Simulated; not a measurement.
# Mo2O4, r2SCAN +U with spin-orbit coupling: a self-consistent calculation at fixed positions

Program: an electronic-structure code (development build), plane waves with its own PAW datasets. The cell is a known structure type with other elements put in, at an estimated volume. It was generated, and needn't be a real material.

## Input

Lengths are in Å, energies in eV and positions fractional. Keys for the starting density, mixing and convergence are left out.

```yaml
crystal:
  lattice:
    - [4.62596292, 0.0, 0.0]
    - [0.0, 4.62596292, 0.0]
    - [0.0, 0.0, 3.04088448]
  atoms:
    - { symbol: Mo, position: [0.0, 0.0, 0.0] }
    - { symbol: Mo, position: [0.5, 0.5, 0.5] }
    - { symbol: O, position: [0.304, 0.304, 0.0] }
    - { symbol: O, position: [0.696, 0.696, 0.0] }
    - { symbol: O, position: [0.804, 0.196, 0.5] }
    - { symbol: O, position: [0.196, 0.804, 0.5] }
kpoints:
  mp_grid: { grid: [4, 4, 6], shift: [0.5, 0.5, 0.5] }
magnetization:
  noncollinear: true
  spin_orbit: true
scf:
  occupations: { method: fermi_dirac, width: 0.0357 }
hamiltonian:
  pseudopotentials: { kind: paw_fr }
  xc: r2scan
  hubbard:
    projectors: all-electron-ortho-atomic
    sites: [{ species: Mo, l: d, u_eff: 3.48 }]
basis:
  ecutwfc: 500
```

## Result

- Free energy: -12191.0074 eV per cell, -2031.8346 eV per atom (its zero depends on the PAW datasets)
- Energy extrapolated to zero smearing: -12191.0074 eV per cell
- Valence electrons: 52
- k-points at the start of the run: 9
- Spin: spinor wavefunctions, with every site's spin moment under 0.01 μB

Electrons near each atom are the smooth valence density's integral over a sphere (radii in Å: Mo 1.40, O 0.95). The spheres may overlap, only waves up to 11 Å⁻¹ are summed, and the values aren't ionic charges.

| Atom | Electrons |
|---|---|
| Mo 1 | 13.27 |
| Mo 2 | 13.27 |
| O 3 | 5.88 |
| O 4 | 5.88 |
| O 5 | 5.88 |
| O 6 | 5.88 |

Eigenvalues of the Hubbard occupation matrices (spin and orbital together):

- Mo 1 4d: 0.21 0.21 0.25 0.25 0.32 0.32 0.36 0.36 0.93 0.93
- Mo 2 4d: 0.21 0.21 0.25 0.25 0.32 0.32 0.36 0.36 0.93 0.93

Long-wave Fourier components of the smooth valence density, as its integral over the cell times exp(-iG·r), in electrons:

| h k l | d, Å | Re | Im |
|---|---|---|---|
| 1 1 0 | 3.271 | 18.4 | 0.00 |
| 1 -1 0 | 3.271 | 18.4 | 0.00 |
| 0 1 1 | 2.541 | 7.29 | 0.00 |
| 0 1 -1 | 2.541 | 7.29 | 0.00 |
| 1 0 1 | 2.541 | 7.29 | 0.00 |
| 1 0 -1 | 2.541 | 7.29 | 0.00 |
| 0 2 0 | 2.313 | -0.22 | 0.00 |
| 2 0 0 | 2.313 | -0.22 | 0.00 |
| 1 1 1 | 2.227 | -12.3 | 0.00 |
| 1 1 -1 | 2.227 | -12.3 | 0.00 |
| 1 -1 1 | 2.227 | 12.3 | 0.00 |
| 1 -1 -1 | 2.227 | 12.3 | 0.00 |
| 1 2 0 | 2.069 | 7.88 | 0.00 |
| 1 -2 0 | 2.069 | -7.88 | 0.00 |

A later search on this cell and these settings reached a lower state, so the state above isn't the ground state.
